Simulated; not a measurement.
# Cr2F8Sr2, LDA +U: a self-consistent calculation at fixed positions

Program: an electronic-structure code (development build), plane waves with its own PAW datasets. The cell is strained, with displaced atoms. It was generated, and needn't be a real material.

## Input

Lengths are in Å, energies in eV and positions fractional. Keys for the starting density, mixing and convergence are left out.

```yaml
crystal:
  lattice:
    - [-0.026442, 5.794911, -0.002533]
    - [5.709907, -0.026442, -0.002154]
    - [2.843805, 2.886673, -5.545828]
  atoms:
    - { symbol: Cr, position: [0.498047, 0.010633, 0.011036] }
    - { symbol: Cr, position: [0.984183, 0.495163, 0.995592] }
    - { symbol: F, position: [0.810212, 0.30847, 0.755228] }
    - { symbol: F, position: [0.27688, 0.435816, 0.757341] }
    - { symbol: F, position: [0.437858, 0.934918, 0.756862] }
    - { symbol: F, position: [0.921574, 0.790242, 0.771896] }
    - { symbol: F, position: [0.689011, 0.561202, 0.230918] }
    - { symbol: F, position: [0.181507, 0.694919, 0.254157] }
    - { symbol: F, position: [0.071669, 0.199332, 0.260099] }
    - { symbol: F, position: [0.549487, 0.069851, 0.249962] }
    - { symbol: Sr, position: [0.254939, 0.234012, 0.503125] }
    - { symbol: Sr, position: [0.760069, 0.765477, 0.508358] }
kpoints:
  mp_grid: { grid: [4, 4, 3], shift: [0.0, 0.0, 0.0] }
magnetization:
  spin_polarized: true
scf:
  occupations: { method: methfessel_paxton, width: 0.1759 }
hamiltonian:
  pseudopotentials: { kind: paw }
  xc: lda
  hubbard:
    projectors: all-electron-ortho-atomic
    sites: [{ species: Cr, l: d, u_eff: 6.18 }]
basis:
  ecutwfc: 420
```

## Result

- Free energy: -19894.6019 eV per cell, -1657.8835 eV per atom (its zero depends on the PAW datasets)
- Energy extrapolated to zero smearing: -19894.6019 eV per cell
- Valence electrons: 104
- k-points at the start of the run: 26
- Spin: collinear
- Total spin moment of the cell: about 8.0 μB

Electrons near each atom are the smooth valence density's integral over a sphere (radii in Å: Cr 1.40, F 0.96, Sr 1.40). The spheres may overlap, only waves up to 11 Å⁻¹ are summed, and the values aren't ionic charges. The spin moments are the program's own, from other spheres that don't overlap.

| Atom | Electrons | Spin moment, μB |
|---|---|---|
| Cr 1 | 13.15 | 3.04 |
| Cr 2 | 13.36 | 3.00 |
| F 3 | 6.69 | 0.00 |
| F 4 | 6.71 | 0.00 |
| F 5 | 6.69 | -0.01 |
| F 6 | 6.73 | 0.00 |
| F 7 | 6.70 | 0.00 |
| F 8 | 6.68 | -0.01 |
| F 9 | 6.69 | 0.00 |
| F 10 | 6.72 | 0.00 |
| Sr 11 | 8.06 | 0.00 |
| Sr 12 | 8.02 | 0.00 |

Long-wave Fourier components of the smooth valence density, as its integral over the cell times exp(-iG·r), in electrons:

| h k l | d, Å | Re | Im |
|---|---|---|---|
| 0 0 1 | 5.543 | 10.8 | 0.02 |
| 1 0 1 | 5.137 | -1.70 | 4.50 |
| 1 0 0 | 5.134 | 1.18 | 0.46 |
| 0 1 1 | 5.078 | -2.99 | -1.43 |
| 0 1 0 | 5.075 | 0.29 | -1.26 |
| 1 -1 0 | 4.086 | -17.8 | -2.69 |
| 1 1 1 | 4.048 | -16.6 | -2.80 |
| 1 -1 1 | 3.289 | -31.3 | -2.33 |
| 1 -1 -1 | 3.289 | -27.1 | -1.77 |
| 1 1 2 | 3.271 | -28.3 | 1.21 |
| 1 1 0 | 3.268 | -33.0 | -0.61 |
| 1 0 2 | 3.117 | 1.21 | 5.48 |
| 1 0 -1 | 3.115 | 0.69 | 0.14 |
| 0 1 2 | 3.104 | 1.70 | -0.97 |

This state isn't known to be the ground state.
